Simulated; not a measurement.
# Pr4Cu4S8Se, PBE: a self-consistent calculation at fixed positions

Program: an electronic-structure code (development build), plane waves with its own PAW datasets. The cell is a crystal's, with a point defect. It was generated, and needn't be a real material.

## Input

Lengths are in Å, energies in eV and positions fractional. Keys for the starting density, mixing and convergence are left out.

```yaml
crystal:
  lattice:
    - [6.843174, -0.046042, -0.023835]
    - [-0.050731, 7.529642, -0.007703]
    - [-1.107134, 4.5e-05, 7.08751]
  atoms:
    - { symbol: Pr, position: [0.807231, 0.05151, 0.211002] }
    - { symbol: Pr, position: [0.195199, 0.540708, 0.304396] }
    - { symbol: Pr, position: [0.190565, 0.938934, 0.792659] }
    - { symbol: Pr, position: [0.818711, 0.438887, 0.697989] }
    - { symbol: Cu, position: [0.418606, 0.172516, 0.426728] }
    - { symbol: Cu, position: [0.57452, 0.656715, 0.058917] }
    - { symbol: Cu, position: [0.59995, 0.847784, 0.573051] }
    - { symbol: Cu, position: [0.415771, 0.34402, 0.941125] }
    - { symbol: S, position: [0.413565, 0.62735, 0.70958] }
    - { symbol: S, position: [0.564922, 0.121402, 0.775366] }
    - { symbol: S, position: [0.584937, 0.390008, 0.284233] }
    - { symbol: S, position: [0.418939, 0.899017, 0.222791] }
    - { symbol: S, position: [0.103606, 0.223663, 0.513432] }
    - { symbol: S, position: [0.923668, 0.724046, 0.985719] }
    - { symbol: S, position: [0.917959, 0.768004, 0.512101] }
    - { symbol: S, position: [0.077818, 0.273093, 0.975288] }
    - { symbol: Se, position: [0.777148, 0.060989, 0.636823] }
kpoints:
  mp_grid: { grid: [3, 3, 3], shift: [0.0, 0.5, 0.5] }
magnetization:
  spin_polarized: false
scf:
  occupations: { method: fermi_dirac }
  lower_state_search: "off"
hamiltonian:
  pseudopotentials: { kind: paw }
  xc: pbe
basis:
  ecutwfc: 420
```

## Result

- Free energy: -66938.6568 eV per cell, -3937.5680 eV per atom (its zero depends on the PAW datasets)
- Energy extrapolated to zero smearing: -66937.6290 eV per cell
- Valence electrons: 192
- k-points at the start of the run: 14
- Spin: not polarised

Electrons near each atom are the smooth valence density's integral over a sphere (radii in Å: Pr 1.40, Cu 1.40, S 1.32, Se 1.40). The spheres may overlap, only waves up to 11 Å⁻¹ are summed, and the values aren't ionic charges.

| Atom | Electrons |
|---|---|
| Pr 1 | 10.31 |
| Pr 2 | 10.29 |
| Pr 3 | 10.38 |
| Pr 4 | 10.37 |
| Cu 5 | 18.53 |
| Cu 6 | 18.29 |
| Cu 7 | 19.06 |
| Cu 8 | 18.38 |
| S 9 | 5.30 |
| S 10 | 5.86 |
| S 11 | 5.34 |
| S 12 | 5.29 |
| S 13 | 5.38 |
| S 14 | 5.30 |
| S 15 | 5.41 |
| S 16 | 5.35 |
| Se 17 | 16.03 |

Long-wave Fourier components of the smooth valence density, as its integral over the cell times exp(-iG·r), in electrons:

| h k l | d, Å | Re | Im |
|---|---|---|---|
| 0 1 0 | 7.529 | 12.5 | -7.46 |
| 0 0 1 | 7.084 | -10.7 | 13.2 |
| 1 0 0 | 6.757 | -43.5 | 13.7 |
| 1 0 -1 | 5.327 | 7.81 | -15.7 |
| 0 1 -1 | 5.165 | -32.5 | -5.64 |
| 0 1 1 | 5.154 | -31.3 | 15.2 |
| 1 -1 0 | 5.063 | 19.2 | 14.2 |
| 1 1 0 | 4.995 | -13.6 | 15.5 |
| 1 0 1 | 4.544 | -14.2 | -5.71 |
| 1 -1 -1 | 4.368 | 24.3 | -4.95 |
| 1 1 -1 | 4.330 | 15.9 | -14.7 |
| 1 -1 1 | 3.909 | 28.5 | -10.5 |
| 1 1 1 | 3.873 | 30.1 | -6.36 |
| 0 2 0 | 3.765 | -7.10 | -5.08 |

This state isn't known to be the ground state.
